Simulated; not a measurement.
# LaBi2O4I, a composed functional: a self-consistent calculation at fixed positions

Program: an electronic-structure code (development build), plane waves with its own PAW datasets. The cell is strained, with displaced atoms. It was generated, and needn't be a real material.

## Input

Lengths are in Å, energies in eV and positions fractional. Keys for the starting density, mixing and convergence are left out.

```yaml
crystal:
  lattice:
    - [4.060458, -0.022427, 0.10142]
    - [-0.022427, 4.030919, -0.157981]
    - [0.244767, -0.38127, 9.654459]
  atoms:
    - { symbol: La, position: [0.923494, 0.982165, 0.037789] }
    - { symbol: Bi, position: [0.564475, 0.477782, 0.73149] }
    - { symbol: Bi, position: [0.508076, 0.474065, 0.268948] }
    - { symbol: O, position: [0.521902, 0.053784, 0.827776] }
    - { symbol: O, position: [0.057088, 0.504813, 0.831159] }
    - { symbol: O, position: [0.418631, 0.984442, 0.182776] }
    - { symbol: O, position: [0.018373, 0.481666, 0.155545] }
    - { symbol: I, position: [0.022173, 0.001615, 0.534976] }
kpoints:
  mp_grid: { grid: [5, 5, 2], shift: [0.5, 0.0, 0.0] }
magnetization:
  spin_polarized: false
scf:
  occupations: { method: fermi_dirac }
  lower_state_search: "off"
hamiltonian:
  pseudopotentials: { kind: paw }
  xc: { exchange: pbe, correlation: lda }
basis:
  ecutwfc: 420
```

## Result

- Free energy: -41182.0093 eV per cell, -5147.7512 eV per atom (its zero depends on the PAW datasets)
- Energy extrapolated to zero smearing: -41181.9994 eV per cell
- Valence electrons: 82
- k-points at the start of the run: 26
- Spin: not polarised

Electrons near each atom are the smooth valence density's integral over a sphere (radii in Å: La 1.40, Bi 1.40, O 0.95, I 1.40). The spheres may overlap, only waves up to 11 Å⁻¹ are summed, and the values aren't ionic charges.

| Atom | Electrons |
|---|---|
| La 1 | 8.25 |
| Bi 2 | 12.87 |
| Bi 3 | 12.73 |
| O 4 | 5.70 |
| O 5 | 5.65 |
| O 6 | 5.75 |
| O 7 | 5.74 |
| I 8 | 15.18 |

Long-wave Fourier components of the smooth valence density, as the integral over the cell of the density times exp(-iG·r), in electrons:

| h k l | d, Å | Re | Im |
|---|---|---|---|
| 0 0 1 | 9.623 | 1.83 | 1.50 |
| 0 0 2 | 4.812 | -14.7 | -8.77 |
| 1 0 0 | 4.056 | -1.02 | 1.22 |
| 0 1 0 | 4.021 | -1.52 | -4.10 |
| 0 1 -1 | 3.818 | -6.30 | -0.41 |
| 1 0 1 | 3.806 | -7.69 | 3.46 |
| 1 0 -1 | 3.673 | 0.50 | -0.06 |
| 0 1 1 | 3.611 | -3.73 | 0.73 |
| 0 1 -2 | 3.212 | 27.2 | 9.50 |
| 0 0 3 | 3.208 | -18.0 | 3.32 |
| 1 0 2 | 3.180 | 29.6 | -8.67 |
| 1 0 -2 | 3.028 | 28.8 | 6.59 |
| 0 1 2 | 2.973 | 27.5 | -2.42 |
| 1 -1 0 | 2.868 | 9.93 | -5.58 |

This state isn't known to be the ground state.
